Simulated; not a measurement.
# Ce4Pd4Pb2, r2SCAN: a self-consistent calculation at fixed positions

Program: an electronic-structure code (development build), plane waves with its own PAW datasets. The cell is disordered. It was generated, and needn't be a real material.

## Input

Lengths are in Å, energies in eV and positions fractional. Keys for the starting density, mixing and convergence are left out.

```yaml
crystal:
  lattice:
    - [9.238609, 0.587051, -1.501966]
    - [0.13691, 3.225672, -4.56781]
    - [1.524105, 5.797494, 0.81537]
  atoms:
    - { symbol: Ce, position: [0.532083, 0.325467, 0.505087] }
    - { symbol: Ce, position: [0.836137, 0.637921, 0.298838] }
    - { symbol: Ce, position: [0.322803, 0.282913, 0.149099] }
    - { symbol: Ce, position: [0.005047, 0.988691, 0.573835] }
    - { symbol: Pd, position: [0.620947, 0.716047, 0.715226] }
    - { symbol: Pd, position: [0.665128, 0.209158, 0.037239] }
    - { symbol: Pd, position: [0.127956, 0.783541, 0.163365] }
    - { symbol: Pd, position: [0.385295, 0.866663, 0.945319] }
    - { symbol: Pb, position: [0.197222, 0.439038, 0.606211] }
    - { symbol: Pb, position: [0.940792, 0.344147, 0.960471] }
kpoints:
  mp_grid: { grid: [2, 4, 4], shift: [0.0, 0.0, 0.5] }
magnetization:
  spin_polarized: false
scf:
  occupations: { method: cold, width: 0.0126 }
  lower_state_search: standard
hamiltonian:
  pseudopotentials: { kind: paw }
  xc: r2scan
basis:
  ecutwfc: 500
```

## Result

- Free energy: -78143.5625 eV per cell, -7814.3562 eV per atom (its zero depends on the PAW datasets)
- Energy extrapolated to zero smearing: -78143.5625 eV per cell
- Valence electrons: 148
- k-points at the start of the run: 16
- Spin: not polarised

Electrons near each atom are the smooth valence density's integral over a sphere (radii in Å: Ce 1.40, Pd 1.40, Pb 1.40). The spheres may overlap, only waves up to 11 Å⁻¹ are summed, and the values aren't ionic charges.

| Atom | Electrons |
|---|---|
| Ce 1 | 9.32 |
| Ce 2 | 9.39 |
| Ce 3 | 9.32 |
| Ce 4 | 9.30 |
| Pd 5 | 17.29 |
| Pd 6 | 17.25 |
| Pd 7 | 17.46 |
| Pd 8 | 17.43 |
| Pb 9 | 12.33 |
| Pb 10 | 12.27 |

Long-wave Fourier components of the smooth valence density, as its integral over the cell times exp(-iG·r), in electrons:

| h k l | d, Å | Re | Im |
|---|---|---|---|
| 1 0 0 | 8.961 | -4.90 | -3.22 |
| 0 0 1 | 5.263 | 23.0 | 2.33 |
| 1 0 1 | 5.074 | -13.1 | -15.6 |
| 0 1 0 | 4.986 | -4.67 | 4.93 |
| 1 1 1 | 4.774 | 35.3 | -26.4 |
| 0 1 1 | 4.746 | 9.88 | -5.86 |
| 1 1 0 | 4.498 | 4.80 | -1.83 |
| 2 0 0 | 4.481 | 0.69 | -18.1 |
| 1 -1 0 | 4.228 | -14.0 | -6.29 |
| 1 0 -1 | 4.143 | 1.09 | 14.2 |
| 2 0 1 | 3.878 | 0.42 | 21.4 |
| 2 1 1 | 3.827 | -31.5 | 7.81 |
| 1 -1 -1 | 3.784 | -12.0 | -14.9 |
| 2 1 0 | 3.460 | 14.0 | 5.87 |

This state isn't known to be the ground state.
